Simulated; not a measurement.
# Ni4W, PBE: a self-consistent calculation at fixed positions

Program: an electronic-structure code (development build), plane waves with its own PAW datasets. The cell is strained, with displaced atoms. It was generated, and needn't be a real material.

## Input

Lengths are in Å, energies in eV and positions fractional. Keys for the starting density, mixing and convergence are left out.

```yaml
crystal:
  lattice:
    - [-0.02207, -0.126679, 3.558634]
    - [2.971762, -3.002497, 1.86367]
    - [3.058702, 3.067367, -1.899263]
  atoms:
    - { symbol: Ni, position: [0.357401, 0.83343, 0.605055], spin: 2, spin_axis: [-0.26412, 0.95761, 0.11501] }
    - { symbol: Ni, position: [0.244848, 0.402054, 0.810373], spin: 2, spin_axis: [-0.7566, -0.31725, 0.57175] }
    - { symbol: Ni, position: [0.586562, 0.215499, 0.387293], spin: 2, spin_axis: [-0.50788, 0.79563, -0.33021] }
    - { symbol: Ni, position: [0.840998, 0.599029, 0.23017], spin: 2, spin_axis: [0.33494, 0.8012, -0.49587] }
    - { symbol: W, position: [0.947097, 0.039756, 0.979521], spin: 1, spin_axis: [0.34673, 0.93794, -0.00631] }
kpoints:
  mp_grid: { grid: [6, 4, 4], shift: [0.0, 0.0, 0.5] }
magnetization:
  noncollinear: true
  spin_orbit: false
scf:
  occupations: { method: methfessel_paxton, width: 0.0111 }
hamiltonian:
  pseudopotentials: { kind: paw }
  xc: pbe
basis:
  ecutwfc: 420
```

## Result

- Free energy: -33743.2988 eV per cell, -6748.6598 eV per atom (its zero depends on the PAW datasets)
- Energy extrapolated to zero smearing: -33743.2988 eV per cell
- Valence electrons: 86
- k-points at the start of the run: 96
- Spin: spinor wavefunctions
- Total spin moment of the cell: about (0.1, 0.1, -0.1) μB

Electrons near each atom are the smooth valence density's integral over a sphere (radii in Å: Ni 1.38, W 1.40). The spheres may overlap, only waves up to 11 Å⁻¹ are summed, and the values aren't ionic charges. The spin moments are the program's own, under a smooth weight round each atom that overlaps its neighbours', so an atom can show some of a neighbour's spin and they needn't add up to the total.

| Atom | Electrons | Spin moment (x, y, z), μB |
|---|---|---|
| Ni 1 | 17.83 | 0.02, 0.01, -0.01 |
| Ni 2 | 18.04 | 0.02, 0.01, -0.01 |
| Ni 3 | 17.90 | 0.02, 0.01, -0.01 |
| Ni 4 | 17.79 | 0.03, 0.02, -0.02 |
| W 5 | 12.50 | 0.01, 0.00, 0.00 |

Long-wave Fourier components of the smooth valence density, as the integral over the cell of the density times exp(-iG·r), in electrons:

| h k l | d, Å | Re | Im |
|---|---|---|---|
| 0 0 1 | 4.273 | -6.53 | -0.30 |
| 0 1 0 | 4.184 | -4.60 | -4.07 |
| 1 1 -1 | 3.146 | -5.60 | -1.90 |
| 1 0 -1 | 3.075 | -11.4 | 5.58 |
| 1 1 0 | 3.046 | -4.28 | 6.73 |
| 0 1 1 | 3.015 | -6.62 | 0.93 |
| 0 1 -1 | 2.966 | -5.71 | -6.75 |
| 1 0 0 | 2.958 | -5.54 | -3.35 |
| 1 1 -2 | 2.215 | 49.3 | -1.80 |
| 1 0 -2 | 2.200 | -0.56 | 2.07 |
| 1 2 -1 | 2.179 | -8.18 | 0.65 |
| 1 2 0 | 2.154 | 47.6 | -9.68 |
| 0 0 2 | 2.137 | -10.0 | 6.20 |
| 1 1 1 | 2.113 | -4.40 | 7.95 |

This state isn't known to be the ground state.
